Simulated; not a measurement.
# YAs, a composed functional: a self-consistent calculation at fixed positions

Program: an electronic-structure code (development build), plane waves with its own PAW datasets. The cell matches entry 7222977 of the Crystallography Open Database, at 1.008 times its volume per atom.

## Input

Lengths are in Å, energies in eV and positions fractional. Keys for the starting density, mixing and convergence are left out.

```yaml
crystal:
  lattice:
    - [0.0, 2.912504, 2.912504]
    - [2.912504, 0.0, 2.912504]
    - [2.912504, 2.912504, 0.0]
  atoms:
    - { symbol: "Y", position: [0.0, 0.0, 0.0] }
    - { symbol: As, position: [0.5, 0.5, 0.5] }
kpoints:
  mp_grid: { grid: [3, 3, 3], shift: [0, 0, 0] }
magnetization:
  spin_polarized: false
scf:
  occupations: { method: fermi_dirac }
hamiltonian:
  pseudopotentials: { kind: paw }
  xc: { preset: r2scan0, exx: 0.335 }
basis:
  ecutwfc: 500
```

## Result

The hybrid ran on the mesh above. Its free energy and density were then corrected to a 5×5×5 mesh, by adding the change that an r2SCAN run showed between the two meshes.

- Free energy: -8726.4780 eV per cell, -4363.2390 eV per atom (its zero depends on the PAW datasets)
- Valence electrons: 26
- k-points at the start of the run: 4
- Spin: not polarised

Electrons near each atom are the smooth valence density's integral over a sphere (radii in Å: Y 1.40, As 1.40). The spheres may overlap, only waves up to 11 Å⁻¹ are summed, and the values aren't ionic charges.

| Atom | Electrons |
|---|---|
| Y 1 | 8.71 |
| As 2 | 14.37 |

Long-wave Fourier components of the smooth valence density, as its integral over the cell times exp(-iG·r), in electrons:

| h k l | d, Å | Re | Im |
|---|---|---|---|
| 0 0 1 | 3.363 | -5.12 | 0.00 |
| 0 1 0 | 3.363 | -5.12 | 0.00 |
| 1 0 0 | 3.363 | -5.12 | 0.00 |
| 1 1 1 | 3.363 | -5.12 | 0.00 |
| 0 1 1 | 2.913 | 15.0 | 0.00 |
| 1 0 1 | 2.913 | 15.0 | 0.00 |
| 1 1 0 | 2.913 | 15.0 | 0.00 |
| 0 1 -1 | 2.059 | 10.3 | 0.00 |
| 1 0 -1 | 2.059 | 10.3 | 0.00 |
| 1 1 2 | 2.059 | 10.3 | 0.00 |
| 1 2 1 | 2.059 | 10.3 | 0.00 |
| 1 -1 0 | 2.059 | 10.3 | 0.00 |
| 2 1 1 | 2.059 | 10.3 | 0.00 |
| 0 1 2 | 1.756 | -3.97 | 0.00 |

This state isn't known to be the ground state.
